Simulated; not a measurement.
# Fe2Si2I2, a composed functional: a self-consistent calculation at fixed positions

Program: an electronic-structure code (development build), plane waves with its own PAW datasets. The cell is a known structure type with other elements put in, at an estimated volume. It was generated, and needn't be a real material.

## Input

Lengths are in Å, energies in eV and positions fractional. Keys for the starting density, mixing and convergence are left out.

```yaml
crystal:
  lattice:
    - [2.276625, 3.94323, 0.0]
    - [-2.276625, 3.94323, 0.0]
    - [0.0, 0.0, 7.630723]
  atoms:
    - { symbol: Fe, position: [0.0, 0.0, 0.0] }
    - { symbol: Fe, position: [0.0, 0.0, 0.5] }
    - { symbol: Si, position: [0.3333, 0.3334, 0.295] }
    - { symbol: Si, position: [0.3334, 0.3333, 0.705] }
    - { symbol: I, position: [0.6667, 0.6666, 0.222] }
    - { symbol: I, position: [0.6666, 0.6667, 0.778] }
kpoints:
  mp_grid: { grid: [5, 5, 3], shift: [0.0, 0.0, 0.5] }
magnetization:
  spin_polarized: false
scf:
  occupations: { method: fermi_dirac }
  lower_state_search: "off"
hamiltonian:
  pseudopotentials: { kind: paw }
  xc: { exchange: { rpbe: 0.26, slater: 0.74 }, correlation: lyp }
basis:
  ecutwfc: 420
```

## Result

- Free energy: -24736.2269 eV per cell, -4122.7045 eV per atom (its zero depends on the PAW datasets)
- Energy extrapolated to zero smearing: -24735.9532 eV per cell
- Valence electrons: 74
- k-points at the start of the run: 24
- Spin: not polarised

Electrons near each atom are the smooth valence density's integral over a sphere (radii in Å: Fe 1.40, Si 1.40, I 1.40). The spheres may overlap, only waves up to 11 Å⁻¹ are summed, and the values aren't ionic charges.

| Atom | Electrons |
|---|---|
| Fe 1 | 15.01 |
| Fe 2 | 15.05 |
| Si 3 | 3.03 |
| Si 4 | 3.03 |
| I 5 | 15.09 |
| I 6 | 15.09 |

Long-wave Fourier components of the smooth valence density, as its integral over the cell times exp(-iG·r), in electrons:

| h k l | d, Å | Re | Im |
|---|---|---|---|
| 0 0 1 | 7.631 | 3.55 | 0.00 |
| 0 1 0 | 3.943 | 11.9 | 17.9 |
| 1 0 0 | 3.943 | 11.9 | 17.9 |
| 1 1 0 | 3.943 | 11.9 | -17.9 |
| 0 0 2 | 3.815 | 0.31 | 0.00 |
| 0 1 1 | 3.503 | -1.58 | 4.16 |
| 0 1 -1 | 3.503 | -1.57 | 4.14 |
| 1 0 1 | 3.503 | -1.57 | 4.14 |
| 1 0 -1 | 3.503 | -1.58 | 4.16 |
| 1 1 1 | 3.503 | -1.57 | -4.15 |
| 1 1 -1 | 3.503 | -1.57 | -4.15 |
| 1 0 2 | 2.742 | 30.9 | -14.0 |
| 1 0 -2 | 2.742 | 30.9 | -14.0 |
| 0 1 2 | 2.742 | 30.9 | -14.0 |

This state isn't known to be the ground state.
